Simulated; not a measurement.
# Cr2O8Nd2, a composed functional: a self-consistent calculation at fixed positions

Program: an electronic-structure code (development build), plane waves with its own PAW datasets. The cell is a slab in vacuum. It was generated, and needn't be a real material.

## Input

Lengths are in Å, energies in eV and positions fractional. Keys for the starting density, mixing and convergence are left out.

```yaml
crystal:
  lattice:
    - [5.964079, 0.0, 0.0]
    - [-1.811024, 5.75552, 0.0]
    - [0.0, 0.0, 21.27258974]
  atoms:
    - { symbol: Cr, position: [0.213123, 0.274399, 0.39999979] }
    - { symbol: Cr, position: [0.6039, 0.884033, 0.45654926] }
    - { symbol: O, position: [0.034709, 0.805925, 0.58453468] }
    - { symbol: O, position: [0.150192, 0.338519, 0.60042477] }
    - { symbol: O, position: [0.687277, 0.459671, 0.58437419] }
    - { symbol: O, position: [0.788665, 0.705237, 0.45816725] }
    - { symbol: O, position: [0.367436, 0.770259, 0.49326306] }
    - { symbol: O, position: [0.058787, 0.4537, 0.39957523] }
    - { symbol: O, position: [0.722459, 0.134282, 0.49097919] }
    - { symbol: O, position: [0.269276, 0.256744, 0.47406393] }
    - { symbol: Nd, position: [0.409409, 0.087142, 0.56226543] }
    - { symbol: Nd, position: [0.009375, 0.488121, 0.50945855] }
kpoints:
  mp_grid: { grid: [3, 3, 1], shift: [0.5, 0.0, 0.0] }
magnetization:
  spin_polarized: false
scf:
  occupations: { method: fermi_dirac }
  lower_state_search: "off"
hamiltonian:
  pseudopotentials: { kind: paw }
  xc: { exchange: r2scan, correlation: pbe }
efield:
  axis: 3
  dipole_correction: true
  amplitude: -0.012
basis:
  ecutwfc: 500
```

## Result

- Free energy: -25991.4442 eV per cell, -2165.9537 eV per atom (its zero depends on the PAW datasets)
- Energy extrapolated to zero smearing: -25991.1065 eV per cell
- Valence electrons: 104
- k-points at the start of the run: 5
- Spin: not polarised

Electrons near each atom are the smooth valence density's integral over a sphere (radii in Å: Cr 1.40, O 0.95, Nd 1.40). The spheres may overlap, only waves up to 11 Å⁻¹ are summed, and the values aren't ionic charges.

| Atom | Electrons |
|---|---|
| Cr 1 | 14.98 |
| Cr 2 | 15.78 |
| O 3 | 5.40 |
| O 4 | 5.39 |
| O 5 | 5.40 |
| O 6 | 5.62 |
| O 7 | 5.89 |
| O 8 | 5.75 |
| O 9 | 5.83 |
| O 10 | 5.79 |
| Nd 11 | 11.40 |
| Nd 12 | 11.45 |

Long-wave Fourier components of the smooth valence density, as its integral over the cell times exp(-iG·r), in electrons:

| h k l | d, Å | Re | Im |
|---|---|---|---|
| 0 0 1 | 21.273 | -94.4 | -2.73 |
| 0 0 2 | 10.636 | 69.3 | 4.60 |
| 0 0 3 | 7.091 | -37.4 | -5.39 |
| 0 1 0 | 5.755 | -4.01 | -11.5 |
| 1 0 0 | 5.689 | 3.01 | -12.0 |
| 0 1 1 | 5.556 | 0.25 | 9.65 |
| 0 1 -1 | 5.556 | 4.52 | 7.27 |
| 1 0 1 | 5.496 | -3.69 | 7.81 |
| 1 0 -1 | 5.496 | 1.18 | 10.0 |
| 0 0 4 | 5.318 | 9.11 | 5.63 |
| 0 1 2 | 5.062 | 4.10 | -2.34 |
| 0 1 -2 | 5.062 | -0.86 | 0.69 |
| 1 0 2 | 5.017 | -0.14 | 0.06 |
| 1 0 -2 | 5.017 | -6.01 | -2.48 |

This state isn't known to be the ground state.
